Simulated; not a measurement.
# Eu2Lu2Cu2Te6, PBE: a self-consistent calculation at fixed positions

Program: an electronic-structure code (development build), plane waves with its own PAW datasets. The cell is strained, with displaced atoms. It was generated, and needn't be a real material.

## Input

Lengths are in Å, energies in eV and positions fractional. Keys for the starting density, mixing and convergence are left out.

```yaml
crystal:
  lattice:
    - [4.410724, 0.006616, 0.020684]
    - [2.194355, -7.241818, -0.052429]
    - [-0.053557, -0.097686, -11.378578]
  atoms:
    - { symbol: Eu, position: [0.768015, 0.492589, 0.74554] }
    - { symbol: Eu, position: [0.296784, 0.491575, 0.240114] }
    - { symbol: Lu, position: [0.015504, 0.968239, 0.991976] }
    - { symbol: Lu, position: [0.009795, 0.9986, 0.50172] }
    - { symbol: Cu, position: [0.453182, 0.078536, 0.730137] }
    - { symbol: Cu, position: [0.545698, 0.935048, 0.249395] }
    - { symbol: Te, position: [0.102406, 0.84979, 0.737706] }
    - { symbol: Te, position: [0.930987, 0.146176, 0.239439] }
    - { symbol: Te, position: [0.343961, 0.286127, 0.954345] }
    - { symbol: Te, position: [0.620225, 0.744531, 0.465571] }
    - { symbol: Te, position: [0.662849, 0.740192, 0.044788] }
    - { symbol: Te, position: [0.379328, 0.26089, 0.573905] }
kpoints:
  mp_grid: { grid: [4, 3, 2], shift: [0.0, 0.0, 0.5] }
magnetization:
  spin_polarized: false
scf:
  occupations: { method: fermi_dirac }
  lower_state_search: "off"
hamiltonian:
  pseudopotentials: { kind: paw }
  xc: pbe
basis:
  ecutwfc: 420
```

## Result

- Free energy: -102125.2563 eV per cell, -8510.4380 eV per atom (its zero depends on the PAW datasets)
- Energy extrapolated to zero smearing: -102124.2992 eV per cell
- Valence electrons: 218
- k-points at the start of the run: 12
- Spin: not polarised

Electrons near each atom are the smooth valence density's integral over a sphere (radii in Å: Eu 1.40, Lu 1.40, Cu 1.40, Te 1.40). The spheres may overlap, only waves up to 11 Å⁻¹ are summed, and the values aren't ionic charges.

| Atom | Electrons |
|---|---|
| Eu 1 | 14.68 |
| Eu 2 | 14.66 |
| Lu 3 | 22.86 |
| Lu 4 | 22.87 |
| Cu 5 | 18.69 |
| Cu 6 | 18.34 |
| Te 7 | 14.27 |
| Te 8 | 14.23 |
| Te 9 | 14.13 |
| Te 10 | 14.20 |
| Te 11 | 14.27 |
| Te 12 | 14.39 |

Long-wave Fourier components of the smooth valence density, as its integral over the cell times exp(-iG·r), in electrons:

| h k l | d, Å | Re | Im |
|---|---|---|---|
| 0 0 1 | 11.377 | -1.13 | 5.03 |
| 0 1 0 | 7.244 | 59.6 | 2.42 |
| 0 1 1 | 6.159 | 4.25 | 2.00 |
| 0 1 -1 | 6.064 | -15.1 | 3.51 |
| 0 0 2 | 5.689 | -1.81 | -14.2 |
| 0 1 2 | 4.512 | 13.5 | 7.93 |
| 0 1 -2 | 4.437 | 21.6 | 13.1 |
| 1 0 0 | 4.223 | -3.54 | -4.76 |
| 1 1 0 | 4.216 | -1.83 | 2.03 |
| 1 0 -1 | 3.977 | -3.67 | -3.42 |
| 1 1 -1 | 3.958 | 0.14 | 7.83 |
| 1 1 1 | 3.948 | -1.82 | 2.81 |
| 1 0 1 | 3.941 | 14.2 | 2.14 |
| 0 0 3 | 3.792 | 8.48 | 8.98 |

This state isn't known to be the ground state.
